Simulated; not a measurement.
# K4Ag2Sb2, r2SCAN: a self-consistent calculation at fixed positions

Program: an electronic-structure code (development build), plane waves with its own PAW datasets. The cell is strained, with displaced atoms. It was generated, and needn't be a real material.

## Input

Lengths are in Å, energies in eV and positions fractional. Keys for the starting density, mixing and convergence are left out.

```yaml
crystal:
  lattice:
    - [5.297508, 4.236351, 0.130003]
    - [5.117293, -4.009397, 0.097352]
    - [-0.136761, -0.024734, -6.307626]
  atoms:
    - { symbol: K, position: [0.753124, 0.914375, 0.764097] }
    - { symbol: K, position: [0.271657, 0.045044, 0.259287] }
    - { symbol: K, position: [0.962514, 0.677216, 0.213601] }
    - { symbol: K, position: [0.992163, 0.304689, 0.783673] }
    - { symbol: Ag, position: [0.50574, 0.459429, 0.014576] }
    - { symbol: Ag, position: [0.46718, 0.508367, 0.48276] }
    - { symbol: Sb, position: [0.230152, 0.76867, 0.781668] }
    - { symbol: Sb, position: [0.770253, 0.23586, 0.267929] }
kpoints:
  mp_grid: { grid: [3, 3, 3], shift: [0.0, 0.0, 0.0] }
magnetization:
  spin_polarized: false
scf:
  occupations: { method: fermi_dirac, width: 0.0938 }
  lower_state_search: "off"
hamiltonian:
  pseudopotentials: { kind: paw }
  xc: r2scan
basis:
  ecutwfc: 500
```

## Result

- Free energy: -34379.3290 eV per cell, -4297.4161 eV per atom (its zero depends on the PAW datasets)
- Energy extrapolated to zero smearing: -34379.3289 eV per cell
- Valence electrons: 104
- k-points at the start of the run: 14
- Spin: not polarised

Electrons near each atom are the smooth valence density's integral over a sphere (radii in Å: K 1.40, Ag 1.40, Sb 1.40). The spheres may overlap, only waves up to 11 Å⁻¹ are summed, and the values aren't ionic charges.

| Atom | Electrons |
|---|---|
| K 1 | 7.85 |
| K 2 | 7.84 |
| K 3 | 7.85 |
| K 4 | 7.85 |
| Ag 5 | 18.08 |
| Ag 6 | 18.01 |
| Sb 7 | 13.17 |
| Sb 8 | 13.23 |

Long-wave Fourier components of the smooth valence density, as the integral over the cell of the density times exp(-iG·r), in electrons:

| h k l | d, Å | Re | Im |
|---|---|---|---|
| 1 0 0 | 6.599 | -16.7 | -0.73 |
| 0 1 0 | 6.326 | -23.2 | -2.04 |
| 0 0 1 | 6.303 | 4.68 | -3.59 |
| 1 1 0 | 5.200 | 44.4 | 4.06 |
| 1 0 -1 | 4.634 | -8.25 | -2.77 |
| 0 1 -1 | 4.513 | 16.3 | -4.08 |
| 1 0 1 | 4.486 | 13.4 | 5.78 |
| 0 1 1 | 4.418 | -16.9 | 2.65 |
| 1 -1 0 | 4.120 | 7.63 | -1.96 |
| 1 1 -1 | 4.099 | -0.04 | 3.21 |
| 1 1 1 | 3.929 | -1.15 | 0.14 |
| 1 -1 -1 | 3.459 | 14.8 | -6.38 |
| 1 -1 1 | 3.438 | -17.6 | -8.83 |
| 2 0 0 | 3.300 | 6.92 | 9.16 |

This state isn't known to be the ground state.
